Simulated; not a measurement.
# Tm2As4Ag2, a composed functional: a self-consistent calculation at fixed positions

Program: an electronic-structure code (development build), plane waves with its own PAW datasets. The cell is a known structure type with other elements put in, then strained and with its atoms displaced. It was generated, and needn't be a real material.

## Input

Lengths are in Å, energies in eV and positions fractional. Keys for the starting density, mixing and convergence are left out.

```yaml
crystal:
  lattice:
    - [3.993571, 0.028032, 0.047838]
    - [0.028032, 3.840219, -0.078701]
    - [0.121371, -0.199672, 9.70955]
  atoms:
    - { symbol: Tm, position: [0.240041, 0.328619, 0.23353] }
    - { symbol: Tm, position: [0.736913, 0.711064, 0.747606] }
    - { symbol: As, position: [0.730184, 0.293528, 0.010657] }
    - { symbol: As, position: [0.256308, 0.641923, 0.003781] }
    - { symbol: As, position: [0.720027, 0.713072, 0.344942] }
    - { symbol: As, position: [0.139305, 0.236951, 0.693075] }
    - { symbol: Ag, position: [0.709947, 0.18924, 0.460681] }
    - { symbol: Ag, position: [0.263032, 0.786453, 0.528147] }
kpoints:
  mp_grid: { grid: [5, 5, 2], shift: [0.0, 0.5, 0.5] }
magnetization:
  spin_polarized: false
scf:
  occupations: { method: fermi_dirac }
  lower_state_search: "off"
hamiltonian:
  pseudopotentials: { kind: paw }
  xc: { exchange: { rpw86: 0.71, rpbe: 0.29 }, correlation: pbe }
basis:
  ecutwfc: 420
```

## Result

- Free energy: -60700.4647 eV per cell, -7587.5581 eV per atom (its zero depends on the PAW datasets)
- Energy extrapolated to zero smearing: -60700.1216 eV per cell
- Valence electrons: 144
- k-points at the start of the run: 25
- Spin: not polarised

Electrons near each atom are the smooth valence density's integral over a sphere (radii in Å: Tm 1.40, As 1.40, Ag 1.40). The spheres may overlap, only waves up to 11 Å⁻¹ are summed, and the values aren't ionic charges.

| Atom | Electrons |
|---|---|
| Tm 1 | 21.12 |
| Tm 2 | 21.12 |
| As 3 | 14.21 |
| As 4 | 14.28 |
| As 5 | 14.91 |
| As 6 | 14.47 |
| Ag 7 | 18.77 |
| Ag 8 | 18.51 |

Long-wave Fourier components of the smooth valence density, as its integral over the cell times exp(-iG·r), in electrons:

| h k l | d, Å | Re | Im |
|---|---|---|---|
| 0 0 1 | 9.701 | -18.0 | -0.85 |
| 0 0 2 | 4.851 | 1.54 | -1.38 |
| 1 0 0 | 3.992 | -1.84 | 1.99 |
| 0 1 0 | 3.837 | -16.1 | -0.12 |
| 1 0 1 | 3.725 | -9.55 | 2.11 |
| 1 0 -1 | 3.660 | 12.5 | -11.6 |
| 0 1 -1 | 3.620 | 0.57 | -13.7 |
| 0 1 1 | 3.519 | -36.1 | -0.24 |
| 0 0 3 | 3.234 | 15.0 | -13.3 |
| 1 0 2 | 3.121 | -36.6 | -6.67 |
| 0 1 -2 | 3.072 | 18.8 | 0.86 |
| 1 0 -2 | 3.046 | 17.3 | 7.83 |
| 0 1 2 | 2.951 | 0.12 | 2.58 |
| 1 1 0 | 2.788 | -5.37 | -1.44 |

This state isn't known to be the ground state.
